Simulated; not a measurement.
# Pb2Mn2O8, r2SCAN +U: a self-consistent calculation at fixed positions

Program: an electronic-structure code (development build), plane waves with its own PAW datasets. The cell is a known structure type with other elements put in, then strained and with its atoms displaced. It was generated, and needn't be a real material.

## Input

Lengths are in Å, energies in eV and positions fractional. Keys for the starting density, mixing and convergence are left out.

```yaml
crystal:
  lattice:
    - [5.315591, -0.039967, -0.047455]
    - [-0.046871, 6.298075, -0.037943]
    - [-0.321127, -0.03215, 5.592317]
  atoms:
    - { symbol: Pb, position: [0.988626, 0.188805, 0.258059] }
    - { symbol: Pb, position: [0.007297, 0.849434, 0.793092] }
    - { symbol: Mn, position: [0.511623, 0.676658, 0.250249] }
    - { symbol: Mn, position: [0.484293, 0.29382, 0.760525] }
    - { symbol: O, position: [0.208378, 0.100398, 0.935762] }
    - { symbol: O, position: [0.806382, 0.113266, 0.570958] }
    - { symbol: O, position: [0.787186, 0.888947, 0.113642] }
    - { symbol: O, position: [0.178776, 0.891473, 0.386143] }
    - { symbol: O, position: [0.275972, 0.379144, 0.347856] }
    - { symbol: O, position: [0.728875, 0.377918, 0.092631] }
    - { symbol: O, position: [0.791386, 0.615378, 0.607662] }
    - { symbol: O, position: [0.258567, 0.673087, 0.890552] }
kpoints:
  mp_grid: { grid: [4, 3, 3], shift: [0.5, 0.5, 0.5] }
magnetization:
  spin_polarized: false
scf:
  occupations: { method: fermi_dirac }
  lower_state_search: "off"
hamiltonian:
  pseudopotentials: { kind: paw }
  xc: r2scan
  hubbard:
    projectors: all-electron-ortho-atomic
    sites: [{ species: Mn, l: d, u: 5.06, j: 0.57 }]
total_charge: -2
basis:
  ecutwfc: 500
```

## Result

- Free energy: -36160.2622 eV per cell, -3013.3552 eV per atom (its zero depends on the PAW datasets)
- Energy extrapolated to zero smearing: -36160.1984 eV per cell
- Valence electrons: 108
- k-points at the start of the run: 18
- Spin: not polarised

Electrons near each atom are the smooth valence density's integral over a sphere (radii in Å: Pb 1.40, Mn 1.40, O 0.95). The spheres may overlap, only waves up to 11 Å⁻¹ are summed, and the values aren't ionic charges.

| Atom | Electrons |
|---|---|
| Pb 1 | 12.41 |
| Pb 2 | 12.68 |
| Mn 3 | 13.65 |
| Mn 4 | 13.61 |
| O 5 | 5.70 |
| O 6 | 5.64 |
| O 7 | 5.63 |
| O 8 | 5.54 |
| O 9 | 5.66 |
| O 10 | 5.64 |
| O 11 | 5.56 |
| O 12 | 5.78 |

Eigenvalues of the Hubbard occupation matrices (for one spin):

- Mn 3 3d: 0.13 0.20 0.26 1.00 1.00
- Mn 4 3d: 0.07 0.12 0.43 1.00 1.00

Long-wave Fourier components of the smooth valence density, as its integral over the cell times exp(-iG·r), in electrons:

| h k l | d, Å | Re | Im |
|---|---|---|---|
| 0 1 0 | 6.297 | 4.14 | -1.05 |
| 0 0 1 | 5.589 | 4.71 | -3.75 |
| 1 0 0 | 5.304 | 2.81 | 0.06 |
| 0 1 -1 | 4.206 | -0.96 | -1.08 |
| 0 1 1 | 4.155 | 4.14 | 5.04 |
| 1 -1 0 | 4.088 | 22.4 | -3.14 |
| 1 1 0 | 4.026 | 23.0 | 0.12 |
| 1 0 -1 | 3.981 | -3.20 | -3.14 |
| 1 0 1 | 3.726 | 0.52 | -1.97 |
| 1 -1 -1 | 3.370 | -32.5 | -0.05 |
| 1 1 -1 | 3.361 | 32.0 | 0.84 |
| 1 -1 1 | 3.234 | 32.7 | -7.24 |
| 1 1 1 | 3.180 | -26.5 | -0.63 |
| 0 2 0 | 3.149 | -21.1 | 0.04 |

This state isn't known to be the ground state.
